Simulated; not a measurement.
# Mg3Tm3Ga3, PBE: a self-consistent calculation at fixed positions

Program: an electronic-structure code (development build), plane waves with its own PAW datasets. The cell is strained, with displaced atoms. It was generated, and needn't be a real material.

## Input

Lengths are in Å, energies in eV and positions fractional. Keys for the starting density, mixing and convergence are left out.

```yaml
crystal:
  lattice:
    - [3.525045, 6.227867, -0.05148]
    - [-3.510794, 6.219639, -0.073002]
    - [0.013117, -0.043802, 4.383036]
  atoms:
    - { symbol: Mg, position: [0.272452, 0.71894, 0.48092] }
    - { symbol: Mg, position: [0.764252, 0.994847, 0.435328] }
    - { symbol: Mg, position: [0.034386, 0.248237, 0.54471] }
    - { symbol: Tm, position: [0.508966, 0.455507, 0.954558] }
    - { symbol: Tm, position: [0.482287, 0.013579, 0.02991] }
    - { symbol: Tm, position: [0.972215, 0.608749, 0.010055] }
    - { symbol: Ga, position: [0.666786, 0.649309, 0.41318] }
    - { symbol: Ga, position: [0.291208, 0.351733, 0.495935] }
    - { symbol: Ga, position: [0.966222, 0.058035, 0.925461] }
kpoints:
  mp_grid: { grid: [3, 3, 4], shift: [0.5, 0.5, 0.0] }
magnetization:
  spin_polarized: false
scf:
  occupations: { method: fermi_dirac }
  lower_state_search: "off"
hamiltonian:
  pseudopotentials: { kind: paw }
  xc: pbe
basis:
  ecutwfc: 420
```

## Result

- Free energy: -55855.2659 eV per cell, -6206.1407 eV per atom (its zero depends on the PAW datasets)
- Energy extrapolated to zero smearing: -55854.7032 eV per cell
- Valence electrons: 138
- k-points at the start of the run: 19
- Spin: not polarised

Electrons near each atom are the smooth valence density's integral over a sphere (radii in Å: Mg 1.40, Tm 1.40, Ga 1.40). The spheres may overlap, only waves up to 11 Å⁻¹ are summed, and the values aren't ionic charges.

| Atom | Electrons |
|---|---|
| Mg 1 | 9.15 |
| Mg 2 | 9.12 |
| Mg 3 | 9.21 |
| Tm 4 | 20.97 |
| Tm 5 | 20.98 |
| Tm 6 | 20.97 |
| Ga 7 | 12.20 |
| Ga 8 | 12.34 |
| Ga 9 | 12.07 |

Long-wave Fourier components of the smooth valence density, as its integral over the cell times exp(-iG·r), in electrons:

| h k l | d, Å | Re | Im |
|---|---|---|---|
| 1 1 0 | 6.223 | -11.4 | 11.4 |
| 1 0 0 | 6.131 | -9.84 | 1.87 |
| 0 1 0 | 6.119 | -11.0 | 1.52 |
| 0 0 1 | 4.382 | 21.1 | -2.42 |
| 1 1 -1 | 3.617 | -4.57 | -4.19 |
| 0 1 -1 | 3.588 | -9.23 | 4.99 |
| 2 1 0 | 3.577 | 1.47 | -2.66 |
| 1 0 -1 | 3.573 | -13.1 | 1.99 |
| 1 2 0 | 3.570 | -6.75 | -9.20 |
| 1 0 1 | 3.558 | -2.14 | 14.6 |
| 1 1 1 | 3.550 | -3.19 | 24.1 |
| 0 1 1 | 3.538 | 11.7 | 0.06 |
| 1 -1 0 | 3.518 | 11.1 | 3.60 |
| 2 2 0 | 3.111 | 33.0 | -6.50 |

This state isn't known to be the ground state.
